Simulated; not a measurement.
# Bi2O4Br2Sr2, ωPBEh: a self-consistent calculation at fixed positions

Program: an electronic-structure code (development build), plane waves with its own PAW datasets. The cell is strained, with displaced atoms. It was generated, and needn't be a real material.

## Input

Lengths are in Å, energies in eV and positions fractional. Keys for the starting density, mixing and convergence are left out.

```yaml
crystal:
  lattice:
    - [5.904268, 0.054452, -0.114252]
    - [2.891596, -6.511215, 0.014567]
    - [0.111843, 0.063126, -5.555112]
  atoms:
    - { symbol: Bi, position: [0.063444, 0.848984, 0.733894] }
    - { symbol: Bi, position: [0.917366, 0.152779, 0.221341] }
    - { symbol: O, position: [0.227447, 0.993636, 0.007011] }
    - { symbol: O, position: [0.776802, 0.992802, 0.488895] }
    - { symbol: O, position: [0.775105, 0.988462, 0.9891] }
    - { symbol: O, position: [0.261778, 0.998912, 0.510913] }
    - { symbol: Br, position: [0.744051, 0.513564, 0.748128] }
    - { symbol: Br, position: [0.280694, 0.464285, 0.26563] }
    - { symbol: Sr, position: [0.429378, 0.210323, 0.776595] }
    - { symbol: Sr, position: [0.60919, 0.779143, 0.244067] }
kpoints:
  mp_grid: { grid: [2, 2, 2], shift: [0, 0, 0] }
magnetization:
  spin_polarized: false
scf:
  occupations: { method: fermi_dirac }
hamiltonian:
  pseudopotentials: { kind: paw }
  xc: wpbeh
basis:
  ecutwfc: 420
```

## Result

The hybrid ran on the mesh above. Its free energy and density were then corrected to a 4×3×3 mesh, by adding the change that a PBE run showed between the two meshes.

- Free energy: -39715.4165 eV per cell, -3971.5417 eV per atom (its zero depends on the PAW datasets)
- Valence electrons: 88
- k-points at the start of the run: 8
- Spin: not polarised

Electrons near each atom are the smooth valence density's integral over a sphere (radii in Å: Bi 1.40, O 0.95, Br 1.40, Sr 1.40). The spheres may overlap, only waves up to 11 Å⁻¹ are summed, and the values aren't ionic charges.

| Atom | Electrons |
|---|---|
| Bi 1 | 12.86 |
| Bi 2 | 12.84 |
| O 3 | 5.73 |
| O 4 | 5.72 |
| O 5 | 5.79 |
| O 6 | 5.64 |
| Br 7 | 6.11 |
| Br 8 | 6.11 |
| Sr 9 | 8.04 |
| Sr 10 | 8.02 |

Long-wave Fourier components of the smooth valence density, as the integral over the cell of the density times exp(-iG·r), in electrons:

| h k l | d, Å | Re | Im |
|---|---|---|---|
| 0 1 0 | 6.536 | 29.6 | 0.19 |
| 0 0 1 | 5.551 | 1.76 | 0.21 |
| 1 0 0 | 5.414 | 9.49 | 2.67 |
| 1 1 0 | 5.342 | 11.5 | 2.00 |
| 0 1 -1 | 4.277 | 7.03 | -3.29 |
| 0 1 1 | 4.186 | -4.65 | -2.15 |
| 1 0 1 | 3.966 | 7.45 | 1.93 |
| 1 1 1 | 3.901 | -8.07 | -0.65 |
| 1 1 -1 | 3.799 | 10.1 | -1.09 |
| 1 0 -1 | 3.792 | -6.05 | 0.88 |
| 1 -1 0 | 3.535 | 10.6 | -0.96 |
| 1 2 0 | 3.476 | 10.4 | -0.05 |
| 0 2 0 | 3.268 | 10.3 | 1.93 |
| 1 -1 1 | 3.039 | 31.0 | 0.07 |

This state isn't known to be the ground state.
